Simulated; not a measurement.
# P4Ni4Y2, r2SCAN +U: a self-consistent calculation at fixed positions

Program: an electronic-structure code (development build), plane waves with its own PAW datasets. The cell is a slab in vacuum. It was generated, and needn't be a real material.

## Input

Lengths are in Å, energies in eV and positions fractional. Keys for the starting density, mixing and convergence are left out.

```yaml
crystal:
  lattice:
    - [5.379294, 0.0, 0.0]
    - [-2.390097, 4.681081, 0.0]
    - [0.0, 0.0, 15.202379]
  atoms:
    - { symbol: P, position: [0.743043, 0.29487, 0.136354] }
    - { symbol: P, position: [0.236268, 0.760159, 0.314479] }
    - { symbol: P, position: [0.019239, 0.001003, 0.137361] }
    - { symbol: P, position: [0.473435, 0.493203, 0.322757] }
    - { symbol: Ni, position: [0.350166, 0.153123, 0.038852], spin: 2.0 }
    - { symbol: Ni, position: [0.863335, 0.625376, 0.219269], spin: 2.0 }
    - { symbol: Ni, position: [0.865631, 0.621638, 0.040984], spin: 2.0 }
    - { symbol: Ni, position: [0.301835, 0.144429, 0.23004], spin: 2.0 }
    - { symbol: "Y", position: [0.422484, 0.658367, 0.128396] }
    - { symbol: "Y", position: [0.834304, 0.127852, 0.309434] }
kpoints:
  mp_grid: { grid: [4, 4, 1], shift: [0.0, 0.5, 0.0] }
magnetization:
  spin_polarized: true
scf:
  occupations: { method: fermi_dirac }
  lower_state_search: full
hamiltonian:
  pseudopotentials: { kind: paw }
  xc: r2scan
  hubbard:
    projectors: all-electron-ortho-atomic
    sites: [{ species: Ni, l: d, u_eff: 4.89 }]
basis:
  ecutwfc: 500
```

## Result

- Free energy: -34132.6584 eV per cell, -3413.2658 eV per atom (its zero depends on the PAW datasets)
- Energy extrapolated to zero smearing: -34132.5792 eV per cell
- Valence electrons: 114
- k-points at the start of the run: 8
- Spin: collinear
- Total spin moment of the cell: about 0.2 μB

Electrons near each atom are the smooth valence density's integral over a sphere (radii in Å: P 1.39, Ni 1.38, Y 1.40). The spheres may overlap, only waves up to 11 Å⁻¹ are summed, and the values aren't ionic charges. The spin moments are the program's own, from other spheres that don't overlap.

| Atom | Electrons | Spin moment, μB |
|---|---|---|
| P 1 | 5.23 | 0.02 |
| P 2 | 4.69 | 0.01 |
| P 3 | 5.47 | 0.01 |
| P 4 | 4.70 | 0.00 |
| Ni 5 | 17.52 | -0.90 |
| Ni 6 | 18.55 | 0.01 |
| Ni 7 | 17.65 | 0.93 |
| Ni 8 | 18.57 | 0.02 |
| Y 9 | 8.85 | 0.01 |
| Y 10 | 8.81 | 0.01 |

Long-wave Fourier components of the smooth valence density, as its integral over the cell times exp(-iG·r), in electrons:

| h k l | d, Å | Re | Im |
|---|---|---|---|
| 0 0 1 | 15.202 | 45.8 | -77.5 |
| 0 0 2 | 7.601 | -16.8 | -32.2 |
| 0 0 3 | 5.067 | 10.6 | 3.09 |
| 1 0 0 | 4.791 | 3.61 | -2.11 |
| 0 1 0 | 4.681 | -3.56 | -2.23 |
| 1 0 1 | 4.569 | -1.24 | -5.74 |
| 1 0 -1 | 4.569 | 0.98 | 2.17 |
| 1 -1 0 | 4.534 | 14.5 | -46.5 |
| 0 1 1 | 4.474 | -6.55 | 2.65 |
| 0 1 -1 | 4.474 | -3.27 | 0.37 |
| 1 -1 1 | 4.345 | -17.4 | -42.0 |
| 1 -1 -1 | 4.345 | 33.2 | -22.3 |
| 1 0 2 | 4.053 | -6.47 | 0.25 |
| 1 0 -2 | 4.053 | -3.34 | -0.29 |

This state isn't known to be the ground state.
